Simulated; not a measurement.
# RbZn4As3, r2SCAN: a self-consistent calculation at fixed positions

Program: an electronic-structure code (development build), plane waves with its own PAW datasets. The cell matches entry 4326074 of the Crystallography Open Database, at 0.990 times its volume per atom.

## Input

Lengths are in Å, energies in eV and positions fractional. Keys for the starting density, mixing and convergence are left out.

```yaml
crystal:
  lattice:
    - [4.157666, 0.0, 0.0]
    - [0.0, 4.157666, 0.0]
    - [0.0, 0.0, 10.320906]
  atoms:
    - { symbol: Rb, position: [0.0, 0.0, 0.5], spin: 0.125 }
    - { symbol: Zn, position: [0.0, 0.5, 0.15912], spin: 0.125 }
    - { symbol: Zn, position: [0.5, 0.0, 0.15912], spin: 0.125 }
    - { symbol: Zn, position: [0.0, 0.5, 0.84088], spin: 0.125 }
    - { symbol: Zn, position: [0.5, 0.0, 0.84088], spin: 0.125 }
    - { symbol: As, position: [0.5, 0.5, 0.29233], spin: 0.125 }
    - { symbol: As, position: [0.5, 0.5, 0.70767], spin: 0.125 }
    - { symbol: As, position: [0.0, 0.0, 0.0], spin: 0.125 }
kpoints:
  mp_grid: { grid: [4, 4, 2], shift: [0.5, 0.5, 0.0] }
magnetization:
  spin_polarized: true
scf:
  occupations: { method: fermi_dirac, width: 0.0795 }
hamiltonian:
  pseudopotentials: { kind: paw }
  xc: r2scan
basis:
  ecutwfc: 500
total_charge: -1.0
```

## Result

- Free energy: -31168.0112 eV per cell, -3896.0014 eV per atom (its zero depends on the PAW datasets)
- Energy extrapolated to zero smearing: -31167.9589 eV per cell
- Valence electrons: 103
- k-points at the start of the run: 6
- Spin: collinear, with every site's spin moment under 0.01 μB

Electrons near each atom are the smooth valence density's integral over a sphere (radii in Å: Rb 1.40, Zn 1.40, As 1.40). The spheres may overlap, only waves up to 11 Å⁻¹ are summed, and the values aren't ionic charges.

| Atom | Electrons |
|---|---|
| Rb 1 | 7.49 |
| Zn 2 | 11.36 |
| Zn 3 | 11.36 |
| Zn 4 | 11.36 |
| Zn 5 | 11.36 |
| As 6 | 14.31 |
| As 7 | 14.31 |
| As 8 | 14.39 |

Long-wave Fourier components of the smooth valence density, as its integral over the cell times exp(-iG·r), in electrons:

| h k l | d, Å | Re | Im |
|---|---|---|---|
| 0 0 1 | 10.321 | 23.6 | 0.00 |
| 0 0 2 | 5.160 | -20.2 | 0.00 |
| 0 1 0 | 4.158 | -6.42 | 0.00 |
| 1 0 0 | 4.158 | -6.42 | 0.00 |
| 0 1 1 | 3.857 | 12.4 | 0.00 |
| 0 1 -1 | 3.857 | 12.4 | 0.00 |
| 1 0 1 | 3.857 | 12.4 | 0.00 |
| 1 0 -1 | 3.857 | 12.4 | 0.00 |
| 0 0 3 | 3.440 | -13.8 | 0.00 |
| 0 1 2 | 3.238 | 33.4 | 0.00 |
| 0 1 -2 | 3.238 | 33.4 | 0.00 |
| 1 0 2 | 3.238 | 33.4 | 0.00 |
| 1 0 -2 | 3.238 | 33.4 | 0.00 |
| 1 1 0 | 2.940 | 0.61 | 0.00 |

This state isn't known to be the ground state.
